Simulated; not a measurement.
# Cl2Ga2N2H10, a composed functional: a self-consistent calculation at fixed positions

Program: an electronic-structure code (development build), plane waves with its own PAW datasets. The cell is a known structure type with other elements put in, at an estimated volume. It was generated, and needn't be a real material.

## Input

Lengths are in Å, energies in eV and positions fractional. Keys for the starting density, mixing and convergence are left out.

```yaml
crystal:
  lattice:
    - [3.487125, 3.081419, 0.0]
    - [3.487125, -3.081419, 0.0]
    - [0.0, 0.0, -8.627038]
  atoms:
    - { symbol: Cl, position: [0.65433, 0.34567, 0.15496] }
    - { symbol: Cl, position: [0.34567, 0.65433, 0.65496] }
    - { symbol: Ga, position: [0.8555, 0.1445, 0.9748] }
    - { symbol: Ga, position: [0.1445, 0.8555, 0.4748] }
    - { symbol: "N", position: [0.1028, 0.8972, 0.0465] }
    - { symbol: "N", position: [0.8972, 0.1028, 0.5465] }
    - { symbol: H, position: [0.97, 0.316, 0.908] }
    - { symbol: H, position: [0.03, 0.684, 0.408] }
    - { symbol: H, position: [0.684, 0.03, 0.908] }
    - { symbol: H, position: [0.316, 0.97, 0.408] }
    - { symbol: H, position: [0.212899, 0.787101, 0.951919] }
    - { symbol: H, position: [0.787101, 0.212899, 0.451919] }
    - { symbol: H, position: [0.011496, 0.7436, 0.116048] }
    - { symbol: H, position: [0.988504, 0.2564, 0.616048] }
    - { symbol: H, position: [0.2564, 0.988504, 0.116048] }
    - { symbol: H, position: [0.7436, 0.011496, 0.616048] }
kpoints:
  mp_grid: { grid: [4, 4, 2], shift: [0.5, 0.5, 0.5] }
magnetization:
  spin_polarized: false
scf:
  occupations: { method: gaussian, width: 0.0537 }
  lower_state_search: "off"
hamiltonian:
  pseudopotentials: { kind: paw }
  xc: { exchange: { rpbe: 0.59, b88: 0.41 }, correlation: pbe }
basis:
  ecutwfc: 420
```

## Result

- Free energy: -10670.1213 eV per cell, -666.8826 eV per atom (its zero depends on the PAW datasets)
- Energy extrapolated to zero smearing: -10670.1213 eV per cell
- Valence electrons: 60
- k-points at the start of the run: 6
- Spin: not polarised

Electrons near each atom are the smooth valence density's integral over a sphere (radii in Å: Cl 1.28, Ga 1.40, N 1.02, H 0.66). The spheres may overlap, only waves up to 11 Å⁻¹ are summed, and the values aren't ionic charges.

| Atom | Electrons |
|---|---|
| Cl 1 | 6.45 |
| Cl 2 | 6.45 |
| Ga 3 | 14.63 |
| Ga 4 | 14.63 |
| N 5 | 5.66 |
| N 6 | 5.66 |
| H 7 | 1.03 |
| H 8 | 1.03 |
| H 9 | 1.03 |
| H 10 | 1.03 |
| H 11 | 0.87 |
| H 12 | 0.87 |
| H 13 | 0.87 |
| H 14 | 0.87 |
| H 15 | 0.87 |
| H 16 | 0.87 |

Long-wave Fourier components of the smooth valence density, as its integral over the cell times exp(-iG·r), in electrons:

| h k l | d, Å | Re | Im |
|---|---|---|---|
| 0 1 0 | 4.618 | 16.9 | 0.00 |
| 1 0 0 | 4.618 | 16.9 | 0.00 |
| 0 0 2 | 4.314 | 26.3 | -5.96 |
| 0 1 1 | 4.072 | -0.93 | -15.4 |
| 0 1 -1 | 4.072 | 0.93 | -15.4 |
| 1 0 1 | 4.072 | 0.93 | 15.4 |
| 1 0 -1 | 4.072 | -0.93 | 15.4 |
| 1 1 0 | 3.487 | 36.1 | 0.00 |
| 0 1 2 | 3.152 | 18.0 | 4.40 |
| 0 1 -2 | 3.152 | 18.0 | -4.40 |
| 1 0 2 | 3.152 | 18.0 | 4.40 |
| 1 0 -2 | 3.152 | 18.0 | -4.40 |
| 1 -1 0 | 3.081 | -8.39 | 0.00 |
| 1 -1 1 | 2.902 | -12.5 | 7.52 |

This state isn't known to be the ground state.
